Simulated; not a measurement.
# Fe2As4, r2SCAN: a self-consistent calculation at fixed positions

Program: an electronic-structure code (development build), plane waves with its own PAW datasets. The cell is a known structure type with other elements put in, then strained and with its atoms displaced. It was generated, and needn't be a real material.

## Input

Lengths are in Å, energies in eV and positions fractional. Keys for the starting density, mixing and convergence are left out.

```yaml
crystal:
  lattice:
    - [5.382214, 0.009375, -0.041926]
    - [0.010507, 6.03286, 0.057056]
    - [-0.022982, 0.027904, 2.940136]
  atoms:
    - { symbol: Fe, position: [0.988808, 0.947168, 0.90504] }
    - { symbol: Fe, position: [0.482484, 0.534324, 0.379678] }
    - { symbol: As, position: [0.20418, 0.340279, 0.058976] }
    - { symbol: As, position: [0.768903, 0.624877, 0.021213] }
    - { symbol: As, position: [0.709871, 0.129652, 0.501656] }
    - { symbol: As, position: [0.366004, 0.841017, 0.47006] }
kpoints:
  mp_grid: { grid: [4, 3, 6], shift: [0.0, 0.0, 0.5] }
magnetization:
  spin_polarized: false
scf:
  occupations: { method: fermi_dirac, width: 0.1084 }
  lower_state_search: "off"
hamiltonian:
  pseudopotentials: { kind: paw }
  xc: r2scan
basis:
  ecutwfc: 500
```

## Result

- Free energy: -28426.9080 eV per cell, -4737.8180 eV per atom (its zero depends on the PAW datasets)
- Energy extrapolated to zero smearing: -28426.8471 eV per cell
- Valence electrons: 92
- k-points at the start of the run: 36
- Spin: not polarised

Electrons near each atom are the smooth valence density's integral over a sphere (radii in Å: Fe 1.40, As 1.40). The spheres may overlap, only waves up to 11 Å⁻¹ are summed, and the values aren't ionic charges.

| Atom | Electrons |
|---|---|
| Fe 1 | 16.02 |
| Fe 2 | 17.24 |
| As 3 | 14.14 |
| As 4 | 14.70 |
| As 5 | 14.20 |
| As 6 | 14.61 |

Long-wave Fourier components of the smooth valence density, as its integral over the cell times exp(-iG·r), in electrons:

| h k l | d, Å | Re | Im |
|---|---|---|---|
| 0 1 0 | 6.032 | -0.71 | 7.62 |
| 1 0 0 | 5.382 | -6.59 | 2.77 |
| 1 1 0 | 4.023 | 14.1 | -1.62 |
| 1 -1 0 | 4.008 | 18.2 | 7.96 |
| 0 2 0 | 3.016 | 10.6 | 0.32 |
| 0 0 1 | 2.939 | 0.53 | -8.15 |
| 2 0 0 | 2.691 | -4.91 | 5.78 |
| 0 1 1 | 2.662 | -7.20 | 14.2 |
| 1 2 0 | 2.635 | 31.3 | 14.5 |
| 1 -2 0 | 2.627 | -30.7 | -3.39 |
| 0 1 -1 | 2.623 | -5.59 | -15.1 |
| 1 0 -1 | 2.597 | 32.5 | -13.0 |
| 1 0 1 | 2.563 | 23.2 | 13.3 |
| 2 1 0 | 2.461 | -12.8 | 12.4 |

This state isn't known to be the ground state.
